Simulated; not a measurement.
# Mn2FeCuS4, PBE +U: a self-consistent calculation at fixed positions

Program: an electronic-structure code (development build), plane waves with its own PAW datasets. The cell is a known structure type with other elements put in, at an estimated volume. It was generated, and needn't be a real material.

## Input

Lengths are in Å, energies in eV and positions fractional. Keys for the starting density, mixing and convergence are left out.

```yaml
crystal:
  lattice:
    - [0.0, 5.3293036, 0.0]
    - [5.3293036, 0.0, 0.0]
    - [2.6646518, 2.6646518, -5.24471099]
  atoms:
    - { symbol: Mn, position: [0.75, 0.25, 0.5] }
    - { symbol: Mn, position: [0.25, 0.75, 0.5] }
    - { symbol: Fe, position: [0.0, 0.0, 0.0] }
    - { symbol: Cu, position: [0.5, 0.5, 0.0] }
    - { symbol: S, position: [0.62593, 0.62593, 0.25976] }
    - { symbol: S, position: [0.37407, 0.88569, 0.74024] }
    - { symbol: S, position: [0.11431, 0.11431, 0.25976] }
    - { symbol: S, position: [0.88569, 0.37407, 0.74024] }
kpoints:
  mp_grid: { grid: [4, 4, 4], shift: [0.0, 0.0, 0.5] }
magnetization:
  spin_polarized: true
scf:
  occupations: { method: fermi_dirac }
hamiltonian:
  pseudopotentials: { kind: paw }
  xc: pbe
  hubbard:
    projectors: all-electron-ortho-atomic
    sites:
      - { species: Cu, l: d, u_eff: 4.72 }
      - { species: Fe, l: d, u_eff: 6.14 }
      - { species: Mn, l: d, u_eff: 5.63 }
      - { species: S, l: p, u_eff: 0.0 }
    v: [{ species: [Cu, S], l: [d, p], v: 0.3, r_cut: 2.833 }]
basis:
  ecutwfc: 420
```

## Result

- Free energy: -22508.6598 eV per cell, -2813.5825 eV per atom (its zero depends on the PAW datasets)
- Energy extrapolated to zero smearing: -22508.6202 eV per cell
- Valence electrons: 89
- k-points at the start of the run: 11
- Spin: collinear
- Total spin moment of the cell: about 13.0 μB

Electrons near each atom are the smooth valence density's integral over a sphere (radii in Å: Mn 1.40, Fe 1.40, Cu 1.40, S 1.32). The spheres may overlap, only waves up to 11 Å⁻¹ are summed, and the values aren't ionic charges. The spin moments are the program's own, from other spheres that don't overlap.

| Atom | Electrons | Spin moment, μB |
|---|---|---|
| Mn 1 | 14.54 | 4.09 |
| Mn 2 | 14.54 | 4.09 |
| Fe 3 | 15.52 | 3.41 |
| Cu 4 | 18.61 | -0.03 |
| S 5 | 5.62 | -0.05 |
| S 6 | 5.62 | -0.05 |
| S 7 | 5.62 | -0.05 |
| S 8 | 5.62 | -0.05 |

Long-wave Fourier components of the smooth valence density, as its integral over the cell times exp(-iG·r), in electrons:

| h k l | d, Å | Re | Im |
|---|---|---|---|
| 0 0 1 | 5.245 | 4.22 | 0.00 |
| 0 1 0 | 4.751 | -2.87 | 0.00 |
| 0 1 1 | 4.751 | -2.87 | 0.00 |
| 1 0 0 | 4.751 | -2.87 | 0.00 |
| 1 0 1 | 4.751 | -2.87 | 0.00 |
| 1 1 1 | 3.768 | 5.40 | 0.00 |
| 1 -1 0 | 3.768 | 5.40 | 0.00 |
| 1 1 0 | 3.060 | 46.9 | -11.0 |
| 1 1 2 | 3.060 | 46.9 | 11.0 |
| 1 -1 1 | 3.060 | 46.9 | -11.0 |
| 1 -1 -1 | 3.060 | 46.9 | 11.0 |
| 0 1 2 | 2.923 | -3.55 | 0.00 |
| 0 1 -1 | 2.923 | -3.55 | 0.00 |
| 1 0 2 | 2.923 | -3.55 | 0.00 |

This state isn't known to be the ground state.
